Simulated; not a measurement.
# Lu4H4Rh, r2SCAN: a self-consistent calculation at fixed positions

Program: an electronic-structure code (development build), plane waves with its own PAW datasets. The cell is a known structure type with other elements put in, at an estimated volume. It was generated, and needn't be a real material.

## Input

Lengths are in Å, energies in eV and positions fractional. Keys for the starting density, mixing and convergence are left out.

```yaml
crystal:
  lattice:
    - [0.0, 0.0, 4.849289]
    - [3.736299, -3.736299, 2.424644]
    - [3.736299, 3.736299, -2.424644]
  atoms:
    - { symbol: Lu, position: [0.211, 0.184, 0.606] }
    - { symbol: Lu, position: [0.395, 0.394, 0.184] }
    - { symbol: Lu, position: [0.789, 0.816, 0.394] }
    - { symbol: Lu, position: [0.605, 0.606, 0.816] }
    - { symbol: H, position: [0.292, 0.774, 0.358] }
    - { symbol: H, position: [0.066, 0.642, 0.774] }
    - { symbol: H, position: [0.708, 0.226, 0.642] }
    - { symbol: H, position: [0.934, 0.358, 0.226] }
    - { symbol: Rh, position: [0.0, 0.0, 0.0] }
kpoints:
  mp_grid: { grid: [5, 4, 4], shift: [0.5, 0.0, 0.0] }
magnetization:
  spin_polarized: false
scf:
  occupations: { method: fermi_dirac }
  lower_state_search: "off"
hamiltonian:
  pseudopotentials: { kind: paw }
  xc: r2scan
basis:
  ecutwfc: 500
```

## Result

- Free energy: -65455.7956 eV per cell, -7272.8662 eV per atom (its zero depends on the PAW datasets)
- Energy extrapolated to zero smearing: -65455.6986 eV per cell
- Valence electrons: 121
- k-points at the start of the run: 42
- Spin: not polarised

Electrons near each atom are the smooth valence density's integral over a sphere (radii in Å: Lu 1.40, H 0.66, Rh 1.40). The spheres may overlap, only waves up to 11 Å⁻¹ are summed, and the values aren't ionic charges.

| Atom | Electrons |
|---|---|
| Lu 1 | 22.88 |
| Lu 2 | 22.88 |
| Lu 3 | 22.88 |
| Lu 4 | 22.88 |
| H 5 | 0.62 |
| H 6 | 0.62 |
| H 7 | 0.62 |
| H 8 | 0.62 |
| Rh 9 | 16.02 |

Long-wave Fourier components of the smooth valence density, as its integral over the cell times exp(-iG·r), in electrons:

| h k l | d, Å | Re | Im |
|---|---|---|---|
| 0 1 0 | 5.284 | -2.83 | 0.00 |
| 0 0 1 | 5.284 | -2.83 | 0.00 |
| 1 0 0 | 4.068 | -7.59 | 0.00 |
| 1 0 -1 | 4.068 | -7.59 | 0.00 |
| 1 1 0 | 4.068 | -7.58 | 0.00 |
| 1 1 -1 | 4.068 | -7.58 | 0.00 |
| 0 1 1 | 3.736 | -11.8 | 0.00 |
| 0 1 -1 | 3.736 | -11.8 | 0.00 |
| 1 0 1 | 2.752 | -5.52 | 0.00 |
| 1 0 -2 | 2.752 | 72.1 | 0.00 |
| 1 1 1 | 2.752 | 72.1 | 0.00 |
| 1 2 0 | 2.752 | -5.52 | 0.00 |
| 1 -1 0 | 2.752 | 72.1 | 0.00 |
| 1 -1 -1 | 2.752 | -5.52 | 0.00 |

This state isn't known to be the ground state.
